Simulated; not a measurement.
# Bi4Pb2MnS9, a composed functional +U: a self-consistent calculation at fixed positions

Program: an electronic-structure code (development build), plane waves with its own PAW datasets. The cell is a known structure type with other elements put in, at an estimated volume. It was generated, and needn't be a real material.

## Input

Lengths are in Å, energies in eV and positions fractional. Keys for the starting density, mixing and convergence are left out.

```yaml
crystal:
  lattice:
    - [0.0, 3.97298559, 0.0]
    - [6.5156561, -1.9864928, 0.0]
    - [2.57246526, 0.0, -14.78527914]
  atoms:
    - { symbol: Bi, position: [0.74841, 0.49682, 0.87418] }
    - { symbol: Bi, position: [0.25159, 0.50318, 0.12582] }
    - { symbol: Bi, position: [0.34673, 0.69346, 0.56472] }
    - { symbol: Bi, position: [0.65327, 0.30654, 0.43528] }
    - { symbol: Pb, position: [0.04613, 0.09226, 0.68288] }
    - { symbol: Pb, position: [0.95387, 0.90774, 0.31712] }
    - { symbol: Mn, position: [0.0, 0.0, 0.0] }
    - { symbol: S, position: [0.6358, 0.2716, 0.0361] }
    - { symbol: S, position: [0.3642, 0.7284, 0.9639] }
    - { symbol: S, position: [0.1138, 0.2276, 0.844] }
    - { symbol: S, position: [0.8862, 0.7724, 0.156] }
    - { symbol: S, position: [0.0, 0.0, 0.5] }
    - { symbol: S, position: [0.7064, 0.4128, 0.6146] }
    - { symbol: S, position: [0.2936, 0.5872, 0.3854] }
    - { symbol: S, position: [0.4085, 0.817, 0.7266] }
    - { symbol: S, position: [0.5915, 0.183, 0.2734] }
kpoints:
  mp_grid: { grid: [5, 3, 2], shift: [0.0, 0.5, 0.0] }
magnetization:
  spin_polarized: false
scf:
  occupations: { method: fermi_dirac, width: 0.033 }
  lower_state_search: "off"
hamiltonian:
  pseudopotentials: { kind: paw }
  xc: { exchange: b88, correlation: pbe }
  hubbard: { projectors: atomic, sites: [{ species: Mn, l: d, u_eff: 5.5 }] }
basis:
  ecutwfc: 420
```

## Result

- Free energy: -85719.2283 eV per cell, -5357.4518 eV per atom (its zero depends on the PAW datasets)
- Energy extrapolated to zero smearing: -85719.2173 eV per cell
- Valence electrons: 157
- k-points at the start of the run: 16
- Spin: not polarised

Electrons near each atom are the smooth valence density's integral over a sphere (radii in Å: Bi 1.40, Pb 1.40, Mn 1.40, S 1.32). The spheres may overlap, only waves up to 11 Å⁻¹ are summed, and the values aren't ionic charges.

| Atom | Electrons |
|---|---|
| Bi 1 | 12.64 |
| Bi 2 | 12.64 |
| Bi 3 | 12.71 |
| Bi 4 | 12.71 |
| Pb 5 | 12.00 |
| Pb 6 | 12.00 |
| Mn 7 | 13.93 |
| S 8 | 5.27 |
| S 9 | 5.27 |
| S 10 | 5.30 |
| S 11 | 5.30 |
| S 12 | 5.33 |
| S 13 | 5.32 |
| S 14 | 5.32 |
| S 15 | 5.30 |
| S 16 | 5.30 |

Eigenvalues of the Hubbard occupation matrices (for one spin):

- Mn 7 3d: 0.09 0.11 0.80 0.99 0.99

Long-wave Fourier components of the smooth valence density, as its integral over the cell times exp(-iG·r), in electrons:

| h k l | d, Å | Re | Im |
|---|---|---|---|
| 0 0 1 | 14.785 | -1.02 | 0.00 |
| 0 0 2 | 7.393 | 17.3 | 0.00 |
| 0 1 0 | 6.419 | 0.06 | 0.00 |
| 0 1 1 | 6.296 | -0.62 | 0.00 |
| 0 1 -1 | 5.551 | -6.46 | 0.00 |
| 0 1 2 | 5.319 | 3.31 | 0.00 |
| 0 0 3 | 4.928 | 11.7 | 0.00 |
| 0 1 -2 | 4.481 | -13.9 | 0.00 |
| 0 1 3 | 4.279 | 22.5 | 0.00 |
| 1 0 0 | 3.795 | 14.2 | 0.00 |
| 1 -1 0 | 3.795 | 14.2 | 0.00 |
| 1 0 1 | 3.722 | 13.3 | 0.00 |
| 1 -1 -1 | 3.722 | 13.3 | 0.00 |
| 0 0 4 | 3.696 | -8.52 | 0.00 |

A later search on this cell and these settings reached a state 4.5 meV per atom lower, so the state above isn't the ground state.
